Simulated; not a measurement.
# N2Ca3, a composed functional: a self-consistent calculation at fixed positions

Program: an electronic-structure code (development build), plane waves with its own PAW datasets. The cell is a crystal's, with a point defect. It was generated, and needn't be a real material.

## Input

Lengths are in Å, energies in eV and positions fractional. Keys for the starting density, mixing and convergence are left out.

```yaml
crystal:
  lattice:
    - [5.379147, 3.168932, -0.033024]
    - [-1.740859, 3.078536, -0.011447]
    - [1.774715, 1.023259, 6.004958]
  atoms:
    - { symbol: "N", position: [0.980285, 0.003716, 0.01515] }
    - { symbol: "N", position: [0.473223, 0.492594, 0.004894] }
    - { symbol: Ca, position: [0.758252, 0.003516, 0.797831] }
    - { symbol: Ca, position: [0.276705, 0.982232, 0.204305] }
    - { symbol: Ca, position: [0.762248, 0.501067, 0.180372] }
kpoints:
  mp_grid: { grid: [3, 5, 3], shift: [0.0, 0.0, 0.5] }
magnetization:
  spin_polarized: false
scf:
  occupations: { method: fermi_dirac }
  lower_state_search: "off"
hamiltonian:
  pseudopotentials: { kind: paw }
  xc:
    exchange: { pbe: { weight: 1.0, kappa: 0.606, mu: 0.2631 } }
    correlation: { pbe: { weight: 1.0, beta: 0.0775 } }
basis:
  ecutwfc: 420
```

## Result

- Free energy: -6239.9294 eV per cell, -1247.9859 eV per atom (its zero depends on the PAW datasets)
- Energy extrapolated to zero smearing: -6239.8697 eV per cell
- Valence electrons: 40
- k-points at the start of the run: 23
- Spin: not polarised

Electrons near each atom are the smooth valence density's integral over a sphere (radii in Å: N 1.02, Ca 1.40). The spheres may overlap, only waves up to 11 Å⁻¹ are summed, and the values aren't ionic charges.

| Atom | Electrons |
|---|---|
| N 1 | 4.64 |
| N 2 | 4.67 |
| Ca 3 | 8.62 |
| Ca 4 | 8.65 |
| Ca 5 | 8.77 |

Long-wave Fourier components of the smooth valence density, as the integral over the cell of the density times exp(-iG·r), in electrons:

| h k l | d, Å | Re | Im |
|---|---|---|---|
| 0 0 1 | 6.016 | 18.3 | -8.11 |
| 1 0 0 | 5.918 | -0.31 | 8.05 |
| 1 0 1 | 5.108 | -7.57 | 3.96 |
| 1 0 -1 | 3.675 | 6.30 | 2.12 |
| 0 1 0 | 3.536 | 6.30 | 0.32 |
| 1 0 2 | 3.110 | -1.65 | -3.75 |
| 2 0 1 | 3.070 | 3.44 | 7.55 |
| 1 1 0 | 3.061 | 6.76 | -4.52 |
| 0 1 -1 | 3.057 | 0.09 | -5.03 |
| 0 1 1 | 3.040 | 1.58 | 4.83 |
| 1 -1 0 | 3.011 | 5.29 | -4.40 |
| 0 0 2 | 3.008 | -6.33 | -5.20 |
| 2 0 0 | 2.959 | -9.85 | 5.31 |
| 1 1 1 | 2.922 | -9.00 | -0.57 |

This state isn't known to be the ground state.
